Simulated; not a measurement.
# Fe2S4, a composed functional: a self-consistent calculation at fixed positions

Program: an electronic-structure code (development build), plane waves with its own PAW datasets. The cell is strained, with displaced atoms. It was generated, and needn't be a real material.

## Input

Lengths are in Å, energies in eV and positions fractional. Keys for the starting density, mixing and convergence are left out.

```yaml
crystal:
  lattice:
    - [4.696896, 0.009485, -0.047187]
    - [0.011576, 5.547064, -0.027454]
    - [-0.035952, -0.017138, 3.467747]
  atoms:
    - { symbol: Fe, position: [0.992582, 0.009768, 0.023731] }
    - { symbol: Fe, position: [0.489609, 0.515809, 0.478509] }
    - { symbol: S, position: [0.176034, 0.394621, 0.008005] }
    - { symbol: S, position: [0.801816, 0.646031, 0.999972] }
    - { symbol: S, position: [0.697178, 0.103531, 0.504816] }
    - { symbol: S, position: [0.309448, 0.870314, 0.531849] }
kpoints:
  mp_grid: { grid: [4, 3, 5], shift: [0.0, 0.0, 0.5] }
magnetization:
  spin_polarized: false
scf:
  occupations: { method: cold, width: 0.1951 }
  lower_state_search: "off"
hamiltonian:
  pseudopotentials: { kind: paw }
  xc: { exchange: r2scan, correlation: pbe }
basis:
  ecutwfc: 500
```

## Result

- Free energy: -12596.7869 eV per cell, -2099.4645 eV per atom (its zero depends on the PAW datasets)
- Energy extrapolated to zero smearing: -12596.7869 eV per cell
- Valence electrons: 56
- k-points at the start of the run: 31
- Spin: not polarised

Electrons near each atom are the smooth valence density's integral over a sphere (radii in Å: Fe 1.40, S 1.32). The spheres may overlap, only waves up to 11 Å⁻¹ are summed, and the values aren't ionic charges.

| Atom | Electrons |
|---|---|
| Fe 1 | 16.17 |
| Fe 2 | 16.03 |
| S 3 | 5.47 |
| S 4 | 5.51 |
| S 5 | 5.48 |
| S 6 | 5.53 |

Long-wave Fourier components of the smooth valence density, as its integral over the cell times exp(-iG·r), in electrons:

| h k l | d, Å | Re | Im |
|---|---|---|---|
| 0 1 0 | 5.547 | 0.43 | 1.93 |
| 1 0 0 | 4.696 | 0.34 | 0.02 |
| 1 1 0 | 3.591 | 21.5 | -0.10 |
| 1 -1 0 | 3.577 | 21.5 | 4.54 |
| 0 0 1 | 3.467 | 0.04 | -2.97 |
| 0 1 -1 | 2.953 | 15.7 | -1.97 |
| 0 1 1 | 2.927 | 15.0 | -1.30 |
| 1 0 -1 | 2.817 | 24.9 | 1.68 |
| 0 2 0 | 2.773 | 21.9 | -3.44 |
| 1 0 1 | 2.763 | 24.9 | 0.91 |
| 1 1 -1 | 2.522 | -4.78 | 2.98 |
| 1 -1 -1 | 2.501 | 3.79 | 2.59 |
| 1 -1 1 | 2.478 | 4.83 | -3.87 |
| 1 1 1 | 2.467 | -4.05 | -2.34 |

This state isn't known to be the ground state.
